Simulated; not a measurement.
# TaBi3, PBEsol: a self-consistent calculation at fixed positions

Program: an electronic-structure code (development build), plane waves with its own PAW datasets. The cell is a known structure type with other elements put in, at an estimated volume. It was generated, and needn't be a real material.

## Input

Lengths are in Å, energies in eV and positions fractional. Keys for the starting density, mixing and convergence are left out.

```yaml
crystal:
  lattice:
    - [0.0, 4.75735, 0.0]
    - [4.75735, 0.0, 0.0]
    - [2.378675, 2.378675, -5.288545]
  atoms:
    - { symbol: Ta, position: [0.5, 0.5, 0.0] }
    - { symbol: Bi, position: [0.0, 0.0, 0.0] }
    - { symbol: Bi, position: [0.75, 0.25, 0.5] }
    - { symbol: Bi, position: [0.25, 0.75, 0.5] }
kpoints:
  mp_grid: { grid: [4, 4, 4], shift: [0.0, 0.0, 0.5] }
magnetization:
  spin_polarized: false
scf:
  occupations: { method: fermi_dirac }
  lower_state_search: "off"
hamiltonian:
  pseudopotentials: { kind: paw }
  xc: pbesol
basis:
  ecutwfc: 420
```

## Result

- Free energy: -46529.4985 eV per cell, -11632.3746 eV per atom (its zero depends on the PAW datasets)
- Energy extrapolated to zero smearing: -46529.4246 eV per cell
- Valence electrons: 58
- k-points at the start of the run: 11
- Spin: not polarised

Electrons near each atom are the smooth valence density's integral over a sphere (radii in Å: Ta 1.40, Bi 1.40). The spheres may overlap, only waves up to 11 Å⁻¹ are summed, and the values aren't ionic charges.

| Atom | Electrons |
|---|---|
| Ta 1 | 10.70 |
| Bi 2 | 12.77 |
| Bi 3 | 12.75 |
| Bi 4 | 12.75 |

Long-wave Fourier components of the smooth valence density, as its integral over the cell times exp(-iG·r), in electrons:

| h k l | d, Å | Re | Im |
|---|---|---|---|
| 0 0 1 | 5.288 | -1.75 | 0.00 |
| 0 1 0 | 4.339 | 1.69 | 0.00 |
| 0 1 1 | 4.339 | 1.69 | 0.00 |
| 1 0 0 | 4.339 | 1.69 | 0.00 |
| 1 0 1 | 4.339 | 1.69 | 0.00 |
| 1 1 1 | 3.364 | -1.56 | 0.00 |
| 1 -1 0 | 3.364 | -1.56 | 0.00 |
| 1 1 0 | 2.838 | 28.1 | 0.00 |
| 1 1 2 | 2.838 | 28.1 | 0.00 |
| 1 -1 1 | 2.838 | 28.1 | 0.00 |
| 1 -1 -1 | 2.838 | 28.1 | 0.00 |
| 0 1 2 | 2.833 | 1.45 | 0.00 |
| 0 1 -1 | 2.833 | 1.45 | 0.00 |
| 1 0 2 | 2.833 | 1.45 | 0.00 |

This state isn't known to be the ground state.
